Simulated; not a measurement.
# Hg3Tl, PBE: a self-consistent calculation at fixed positions

Program: an electronic-structure code (development build), plane waves with its own PAW datasets. The cell matches entry 1523185 of the Crystallography Open Database, at 1.046 times its volume per atom.

## Input

Lengths are in Å, energies in eV and positions fractional. Keys for the starting density, mixing and convergence are left out.

```yaml
crystal:
  lattice:
    - [4.694184, 0.0, 0.0]
    - [0.0, 4.694184, 0.0]
    - [0.0, 0.0, 4.694184]
  atoms:
    - { symbol: Hg, position: [0.0, 0.5, 0.5] }
    - { symbol: Hg, position: [0.5, 0.0, 0.5] }
    - { symbol: Hg, position: [0.5, 0.5, 0.0] }
    - { symbol: Tl, position: [0.0, 0.0, 0.0] }
kpoints:
  mp_grid: { grid: [4, 4, 4], shift: [0.0, 0.0, 0.0] }
magnetization:
  spin_polarized: false
scf:
  occupations: { method: fermi_dirac }
  lower_state_search: "off"
hamiltonian:
  pseudopotentials: { kind: paw }
  xc: pbe
basis:
  ecutwfc: 420
```

## Result

- Free energy: -52884.4427 eV per cell, -13221.1107 eV per atom (its zero depends on the PAW datasets)
- Energy extrapolated to zero smearing: -52884.4141 eV per cell
- Valence electrons: 73
- k-points at the start of the run: 10
- Spin: not polarised

Electrons near each atom are the smooth valence density's integral over a sphere (radii in Å: Hg 1.40, Tl 1.40). The spheres may overlap, only waves up to 11 Å⁻¹ are summed, and the values aren't ionic charges.

| Atom | Electrons |
|---|---|
| Hg 1 | 18.52 |
| Hg 2 | 18.52 |
| Hg 3 | 18.52 |
| Tl 4 | 11.22 |

Long-wave Fourier components of the smooth valence density, as its integral over the cell times exp(-iG·r), in electrons:

| h k l | d, Å | Re | Im |
|---|---|---|---|
| 0 0 1 | 4.694 | -6.54 | 0.00 |
| 0 1 0 | 4.694 | -6.54 | 0.00 |
| 1 0 0 | 4.694 | -6.54 | 0.00 |
| 0 1 1 | 3.319 | -5.90 | 0.00 |
| 0 1 -1 | 3.319 | -5.90 | 0.00 |
| 1 0 1 | 3.319 | -5.90 | 0.00 |
| 1 0 -1 | 3.319 | -5.90 | 0.00 |
| 1 1 0 | 3.319 | -5.90 | 0.00 |
| 1 -1 0 | 3.319 | -5.90 | 0.00 |
| 1 1 1 | 2.710 | 40.3 | 0.00 |
| 1 1 -1 | 2.710 | 40.3 | 0.00 |
| 1 -1 1 | 2.710 | 40.3 | 0.00 |
| 1 -1 -1 | 2.710 | 40.3 | 0.00 |
| 0 0 2 | 2.347 | 34.2 | 0.00 |

This state isn't known to be the ground state.
